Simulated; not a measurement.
# RbF6Cr, PBEsol with spin-orbit coupling: a self-consistent calculation at fixed positions

Program: an electronic-structure code (development build), plane waves with its own PAW datasets. The cell is a known structure type with other elements put in, then strained and with its atoms displaced. It was generated, and needn't be a real material.

## Input

Lengths are in Å, energies in eV and positions fractional. Keys for the starting density, mixing and convergence are left out.

```yaml
crystal:
  lattice:
    - [3.557848, 2.111621, 2.388612]
    - [-3.679632, 2.221442, 2.478522]
    - [0.034217, -4.379183, 2.474577]
  atoms:
    - { symbol: Rb, position: [0.511752, 0.477009, 0.523726] }
    - { symbol: F, position: [0.271813, 0.903914, 0.272318] }
    - { symbol: F, position: [0.258142, 0.261714, 0.907635] }
    - { symbol: F, position: [0.892174, 0.265491, 0.268058] }
    - { symbol: F, position: [0.736221, 0.096086, 0.744975] }
    - { symbol: F, position: [0.101582, 0.757461, 0.736472] }
    - { symbol: F, position: [0.733979, 0.727696, 0.092714] }
    - { symbol: Cr, position: [0.007857, 0.005527, 0.997186], spin: 3, spin_axis: [0.0068, -0.87059, 0.49195] }
kpoints:
  mp_grid: { grid: [4, 4, 4], shift: [0.0, 0.0, 0.5] }
magnetization:
  noncollinear: true
  spin_orbit: true
scf:
  occupations: { method: fermi_dirac, width: 0.0162 }
hamiltonian:
  pseudopotentials: { kind: paw_fr }
  xc: pbesol
basis:
  ecutwfc: 420
```

## Result

- Free energy: -11371.7355 eV per cell, -1421.4669 eV per atom (its zero depends on the PAW datasets)
- Energy extrapolated to zero smearing: -11371.7313 eV per cell
- Valence electrons: 65
- k-points at the start of the run: 64
- Spin: spinor wavefunctions
- Total spin moment of the cell: about (0.2, -1.0, 0.1) μB

Electrons near each atom are the smooth valence density's integral over a sphere (radii in Å: Rb 1.40, F 0.96, Cr 1.40). The spheres may overlap, only waves up to 11 Å⁻¹ are summed, and the values aren't ionic charges. The spin moments are the program's own, under a smooth weight round each atom that overlaps its neighbours', so an atom can show some of a neighbour's spin and they needn't add up to the total.

| Atom | Electrons | Spin moment (x, y, z), μB |
|---|---|---|
| Rb 1 | 7.49 | 0.00, 0.00, 0.00 |
| F 2 | 6.60 | 0.01, -0.03, 0.00 |
| F 3 | 6.64 | 0.01, -0.08, 0.01 |
| F 4 | 6.62 | 0.01, -0.03, 0.00 |
| F 5 | 6.64 | 0.01, -0.07, 0.01 |
| F 6 | 6.64 | 0.02, -0.08, 0.01 |
| F 7 | 6.59 | 0.00, -0.01, 0.00 |
| Cr 8 | 14.77 | 0.19, -0.98, 0.11 |

Long-wave Fourier components of the smooth valence density, as its integral over the cell times exp(-iG·r), in electrons:

| h k l | d, Å | Re | Im |
|---|---|---|---|
| 0 0 1 | 4.916 | 13.4 | 1.15 |
| 0 1 0 | 4.866 | 13.8 | -1.32 |
| 1 0 0 | 4.696 | 12.6 | 0.17 |
| 0 1 -1 | 3.786 | 12.1 | -0.32 |
| 1 0 -1 | 3.687 | 11.8 | -0.35 |
| 1 -1 0 | 3.617 | 11.7 | -1.83 |
| 0 1 1 | 3.204 | 13.5 | 0.67 |
| 1 1 0 | 3.183 | 14.7 | -1.62 |
| 1 0 1 | 3.164 | 14.1 | -0.25 |
| 1 1 -1 | 2.974 | 14.1 | -2.35 |
| 1 -1 1 | 2.922 | 15.3 | 2.69 |
| 1 -1 -1 | 2.905 | 15.0 | -0.66 |
| 0 0 2 | 2.458 | -4.16 | 0.69 |
| 1 1 1 | 2.446 | -20.8 | 0.47 |

This state isn't known to be the ground state.
